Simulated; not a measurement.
# Ba2Hg, HSE06 with spin-orbit coupling: a self-consistent calculation at fixed positions

Program: an electronic-structure code (development build), plane waves with its own PAW datasets. The cell matches entry 1542139 of the Crystallography Open Database, at 0.996 times its volume per atom.

## Input

Lengths are in Å, energies in eV and positions fractional. Keys for the starting density, mixing and convergence are left out.

```yaml
crystal:
  lattice:
    - [0.0, 4.194918, 0.0]
    - [4.194918, 0.0, 0.0]
    - [2.097459, 2.097459, -7.585811]
  atoms:
    - { symbol: Ba, position: [0.37, 0.37, 0.26] }
    - { symbol: Ba, position: [0.63, 0.63, 0.74] }
    - { symbol: Hg, position: [0.0, 0.0, 0.0] }
kpoints:
  mp_grid: { grid: [3, 3, 1], shift: [0, 0, 0] }
magnetization:
  noncollinear: true
  spin_orbit: true
scf:
  occupations: { method: fermi_dirac }
hamiltonian:
  pseudopotentials: { kind: paw_fr }
  xc: hse06
basis:
  ecutwfc: 420
```

## Result

The hybrid ran on the mesh above. Its free energy and density were then corrected to a 5×5×3 mesh, by adding the change that a PBE run showed between the two meshes.

- Free energy: -25738.7078 eV per cell, -8579.5693 eV per atom (its zero depends on the PAW datasets)
- Valence electrons: 40
- k-points at the start of the run: 4
- Spin: spinor wavefunctions, with every site's spin moment under 0.01 μB

Electrons near each atom are the smooth valence density's integral over a sphere (radii in Å: Ba 1.40, Hg 1.40). The spheres may overlap, only waves up to 11 Å⁻¹ are summed, and the values aren't ionic charges.

| Atom | Electrons |
|---|---|
| Ba 1 | 7.33 |
| Ba 2 | 7.33 |
| Hg 3 | 18.60 |

Long-wave Fourier components of the smooth valence density, as its integral over the cell times exp(-iG·r), in electrons:

| h k l | d, Å | Re | Im |
|---|---|---|---|
| 0 0 1 | 7.586 | 17.5 | 0.00 |
| 0 1 0 | 4.043 | 8.23 | 0.00 |
| 0 1 1 | 4.043 | 8.24 | 0.00 |
| 1 0 0 | 4.043 | 8.23 | 0.00 |
| 1 0 1 | 4.043 | 8.24 | 0.00 |
| 0 0 2 | 3.793 | 5.20 | 0.00 |
| 0 1 2 | 3.229 | 19.1 | 0.00 |
| 0 1 -1 | 3.229 | 19.1 | 0.00 |
| 1 0 2 | 3.229 | 19.1 | 0.00 |
| 1 0 -1 | 3.229 | 19.1 | 0.00 |
| 1 1 1 | 2.966 | 19.1 | 0.00 |
| 1 -1 0 | 2.966 | 19.1 | 0.00 |
| 1 1 0 | 2.763 | 11.1 | 0.00 |
| 1 1 2 | 2.763 | 11.1 | 0.00 |

This state isn't known to be the ground state.
